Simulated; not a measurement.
# Mn3Rh3As3, LDA: a self-consistent calculation at fixed positions

Program: an electronic-structure code (development build), plane waves with its own PAW datasets. The cell is a crystal's, with a point defect. It was generated, and needn't be a real material.

## Input

Lengths are in Å, energies in eV and positions fractional. Keys for the starting density, mixing and convergence are left out.

```yaml
crystal:
  lattice:
    - [6.686512, 0.045859, -0.037682]
    - [-3.303541, 5.633991, 0.01116]
    - [-0.021591, -0.005082, 3.670321]
  atoms:
    - { symbol: Mn, position: [0.584168, 0.032302, 0.466035], spin: -4.5 }
    - { symbol: Mn, position: [0.431115, 0.434131, 0.50916], spin: -4.5 }
    - { symbol: Rh, position: [0.980805, 0.567996, 0.483991], spin: 1.0 }
    - { symbol: Rh, position: [0.247019, 0.001085, 0.039844], spin: -1.0 }
    - { symbol: Rh, position: [0.776613, 0.735212, 0.01249], spin: 1.0 }
    - { symbol: Mn, position: [0.015988, 0.212572, 0.055751], spin: -4.5 }
    - { symbol: As, position: [0.028269, 0.013124, 0.540128], spin: 0.0 }
    - { symbol: As, position: [0.341755, 0.692771, 0.98384], spin: 0.0 }
    - { symbol: As, position: [0.678194, 0.321603, 0.020998], spin: 0.0 }
kpoints:
  mp_grid: { grid: [3, 3, 5], shift: [0.0, 0.5, 0.5] }
magnetization:
  spin_polarized: true
scf:
  occupations: { method: fermi_dirac }
hamiltonian:
  pseudopotentials: { kind: paw }
  xc: lda
basis:
  ecutwfc: 420
```

## Result

- Free energy: -44680.1491 eV per cell, -4964.4610 eV per atom (its zero depends on the PAW datasets)
- Energy extrapolated to zero smearing: -44680.0459 eV per cell
- Valence electrons: 141
- k-points at the start of the run: 23
- Spin: collinear
- Total spin moment of the cell: about -9.8 μB

Electrons near each atom are the smooth valence density's integral over a sphere (radii in Å: Mn 1.40, Rh 1.40, As 1.40). The spheres may overlap, only waves up to 11 Å⁻¹ are summed, and the values aren't ionic charges. The spin moments are the program's own, from other spheres that don't overlap.

| Atom | Electrons | Spin moment, μB |
|---|---|---|
| Mn 1 | 14.34 | -3.09 |
| Mn 2 | 14.11 | -3.61 |
| Rh 3 | 16.16 | -0.11 |
| Rh 4 | 16.64 | -0.10 |
| Rh 5 | 16.40 | -0.09 |
| Mn 6 | 14.75 | -2.36 |
| As 7 | 14.81 | 0.04 |
| As 8 | 14.18 | 0.05 |
| As 9 | 14.46 | 0.05 |

Long-wave Fourier components of the smooth valence density, as the integral over the cell of the density times exp(-iG·r), in electrons:

| h k l | d, Å | Re | Im |
|---|---|---|---|
| 1 0 0 | 5.791 | 7.24 | -0.12 |
| 1 -1 0 | 5.721 | 4.28 | -10.2 |
| 0 1 0 | 5.657 | 6.68 | -0.89 |
| 0 0 1 | 3.670 | 11.6 | -8.65 |
| 2 -1 0 | 3.343 | 17.6 | -4.82 |
| 1 1 0 | 3.304 | 9.49 | -7.65 |
| 1 -2 0 | 3.265 | 3.82 | -0.84 |
| 1 0 -1 | 3.116 | -2.02 | 0.38 |
| 1 -1 -1 | 3.101 | 1.58 | -5.07 |
| 1 0 1 | 3.084 | 1.65 | -1.60 |
| 0 1 -1 | 3.083 | 8.04 | 6.66 |
| 1 -1 1 | 3.077 | -0.46 | 3.67 |
| 0 1 1 | 3.075 | -0.90 | 1.65 |
| 2 0 0 | 2.896 | 10.5 | 0.20 |

This state isn't known to be the ground state.
